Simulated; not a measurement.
# Cd4Y2Mg2Te2, r2SCAN: a self-consistent calculation at fixed positions

Program: an electronic-structure code (development build), plane waves with its own PAW datasets. The cell is a stack of two films. It was generated, and needn't be a real material.

## Input

Lengths are in Å, energies in eV and positions fractional. Keys for the starting density, mixing and convergence are left out.

```yaml
crystal:
  lattice:
    - [4.667994, -0.124644, -0.122002]
    - [-0.218504, 8.471736, 0.149436]
    - [-0.206507, 0.144289, 8.232249]
  atoms:
    - { symbol: Cd, position: [0.712801, 0.091797, 0.202266] }
    - { symbol: Cd, position: [0.186061, 0.672991, 0.42443] }
    - { symbol: Cd, position: [0.690081, 0.393525, 0.056545] }
    - { symbol: Cd, position: [0.172383, 0.972933, 0.2902] }
    - { symbol: "Y", position: [0.704595, 0.753497, 0.099077] }
    - { symbol: "Y", position: [0.183575, 0.316593, 0.338553] }
    - { symbol: Mg, position: [0.243126, 0.09539, 0.673511] }
    - { symbol: Mg, position: [0.726322, 0.630605, 0.803825] }
    - { symbol: Te, position: [0.248207, 0.496153, 0.670945] }
    - { symbol: Te, position: [0.769956, 0.984422, 0.796037] }
kpoints:
  mp_grid: { grid: [4, 2, 3], shift: [0.0, 0.5, 0.5] }
magnetization:
  spin_polarized: false
scf:
  occupations: { method: fermi_dirac }
  lower_state_search: "off"
hamiltonian:
  pseudopotentials: { kind: paw }
  xc: r2scan
basis:
  ecutwfc: 500
```

## Result

- Free energy: -58634.2650 eV per cell, -5863.4265 eV per atom (its zero depends on the PAW datasets)
- Energy extrapolated to zero smearing: -58634.1588 eV per cell
- Valence electrons: 154
- k-points at the start of the run: 12
- Spin: not polarised

Electrons near each atom are the smooth valence density's integral over a sphere (radii in Å: Cd 1.40, Y 1.40, Mg 1.40, Te 1.40). The spheres may overlap, only waves up to 11 Å⁻¹ are summed, and the values aren't ionic charges.

| Atom | Electrons |
|---|---|
| Cd 1 | 18.94 |
| Cd 2 | 18.86 |
| Cd 3 | 18.76 |
| Cd 4 | 18.95 |
| Y 5 | 8.80 |
| Y 6 | 8.76 |
| Mg 7 | 8.85 |
| Mg 8 | 9.01 |
| Te 9 | 14.29 |
| Te 10 | 14.23 |

Long-wave Fourier components of the smooth valence density, as its integral over the cell times exp(-iG·r), in electrons:

| h k l | d, Å | Re | Im |
|---|---|---|---|
| 0 1 0 | 8.459 | 8.45 | 1.39 |
| 0 0 1 | 8.221 | 0.51 | -21.2 |
| 0 1 1 | 5.996 | -6.18 | -29.9 |
| 0 1 -1 | 5.800 | 8.42 | 6.08 |
| 1 0 0 | 4.659 | 6.22 | 1.92 |
| 0 2 0 | 4.230 | 31.0 | -14.1 |
| 1 -1 0 | 4.172 | -1.42 | 1.65 |
| 1 0 -1 | 4.143 | -14.0 | 64.5 |
| 0 0 2 | 4.110 | -33.6 | -4.00 |
| 1 1 0 | 3.995 | 15.9 | 15.2 |
| 1 0 1 | 3.969 | -20.0 | 53.2 |
| 1 -1 -1 | 3.816 | 22.6 | -29.9 |
| 0 2 1 | 3.813 | 8.96 | 31.4 |
| 0 1 2 | 3.746 | -58.4 | 13.7 |

This state isn't known to be the ground state.
